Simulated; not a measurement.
# FeZr3O12Ba4, LDA: a self-consistent calculation at fixed positions

Program: an electronic-structure code (development build), plane waves with its own PAW datasets. The cell is a crystal's, with a point defect. It was generated, and needn't be a real material.

## Input

Lengths are in Å, energies in eV and positions fractional. Keys for the starting density, mixing and convergence are left out.

```yaml
crystal:
  lattice:
    - [4.1869334, 4.1869334, 0.0]
    - [-4.1869334, 4.1869334, 0.0]
    - [0.0, 0.0, 8.37386681]
  atoms:
    - { symbol: Fe, position: [0.0, 0.0, 0.0], spin: 4.0 }
    - { symbol: Zr, position: [0.0, 0.0, 0.5] }
    - { symbol: Zr, position: [0.5, 0.5, 0.0] }
    - { symbol: Zr, position: [0.5, 0.5, 0.5] }
    - { symbol: O, position: [0.253937992, 0.746062008, 0.0] }
    - { symbol: O, position: [0.25, 0.75, 0.5] }
    - { symbol: O, position: [0.746062008, 0.253937992, 0.0] }
    - { symbol: O, position: [0.75, 0.25, 0.5] }
    - { symbol: O, position: [0.253937992, 0.253937992, 0.0] }
    - { symbol: O, position: [0.25, 0.25, 0.5] }
    - { symbol: O, position: [0.746062008, 0.746062008, 0.0] }
    - { symbol: O, position: [0.75, 0.75, 0.5] }
    - { symbol: O, position: [0.0, 0.0, 0.253937992] }
    - { symbol: O, position: [0.0, 0.0, 0.746062008] }
    - { symbol: O, position: [0.5, 0.5, 0.25] }
    - { symbol: O, position: [0.5, 0.5, 0.75] }
    - { symbol: Ba, position: [0.5, 0.0, 0.25] }
    - { symbol: Ba, position: [0.5, 0.0, 0.75] }
    - { symbol: Ba, position: [0.0, 0.5, 0.25] }
    - { symbol: Ba, position: [0.0, 0.5, 0.75] }
kpoints:
  mp_grid: { grid: [3, 3, 2], shift: [0.5, 0.5, 0.5] }
magnetization:
  spin_polarized: true
scf:
  occupations: { method: fermi_dirac }
hamiltonian:
  pseudopotentials: { kind: paw }
  xc: lda
basis:
  ecutwfc: 420
```

## Result

- Free energy: -46462.9907 eV per cell, -2323.1495 eV per atom (its zero depends on the PAW datasets)
- Energy extrapolated to zero smearing: -46462.9407 eV per cell
- Valence electrons: 164
- k-points at the start of the run: 3
- Spin: collinear
- Total spin moment of the cell: about 4.0 μB

Electrons near each atom are the smooth valence density's integral over a sphere (radii in Å: Fe 1.40, Zr 1.40, O 0.95, Ba 1.40). The spheres may overlap, only waves up to 11 Å⁻¹ are summed, and the values aren't ionic charges. The spin moments are the program's own, from other spheres that don't overlap.

| Atom | Electrons | Spin moment, μB |
|---|---|---|
| Fe 1 | 15.31 | 3.24 |
| Zr 2 | 10.56 | 0.00 |
| Zr 3 | 10.61 | 0.01 |
| Zr 4 | 10.50 | 0.00 |
| O 5 | 5.60 | 0.07 |
| O 6 | 5.69 | 0.01 |
| O 7 | 5.60 | 0.07 |
| O 8 | 5.69 | 0.01 |
| O 9 | 5.60 | 0.07 |
| O 10 | 5.69 | 0.01 |
| O 11 | 5.60 | 0.07 |
| O 12 | 5.69 | 0.01 |
| O 13 | 5.60 | 0.07 |
| O 14 | 5.60 | 0.07 |
| O 15 | 5.69 | 0.01 |
| O 16 | 5.69 | 0.01 |
| Ba 17 | 7.35 | 0.00 |
| Ba 18 | 7.35 | 0.00 |
| Ba 19 | 7.35 | 0.00 |
| Ba 20 | 7.35 | 0.00 |

Long-wave Fourier components of the smooth valence density, as its integral over the cell times exp(-iG·r), in electrons:

| h k l | d, Å | Re | Im |
|---|---|---|---|
| 0 0 1 | 8.374 | 4.06 | 0.00 |
| 0 1 0 | 5.921 | 4.08 | 0.00 |
| 1 0 0 | 5.921 | 4.08 | 0.00 |
| 0 1 1 | 4.835 | 4.07 | 0.00 |
| 0 1 -1 | 4.835 | 4.07 | 0.00 |
| 1 0 1 | 4.835 | 4.07 | 0.00 |
| 1 0 -1 | 4.835 | 4.07 | 0.00 |
| 0 0 2 | 4.187 | 35.8 | 0.00 |
| 1 1 0 | 4.187 | 35.8 | 0.00 |
| 1 -1 0 | 4.187 | 35.8 | 0.00 |
| 1 1 1 | 3.745 | 4.89 | 0.00 |
| 1 1 -1 | 3.745 | 4.89 | 0.00 |
| 1 -1 1 | 3.745 | 4.89 | 0.00 |
| 1 -1 -1 | 3.745 | 4.89 | 0.00 |

This state isn't known to be the ground state.
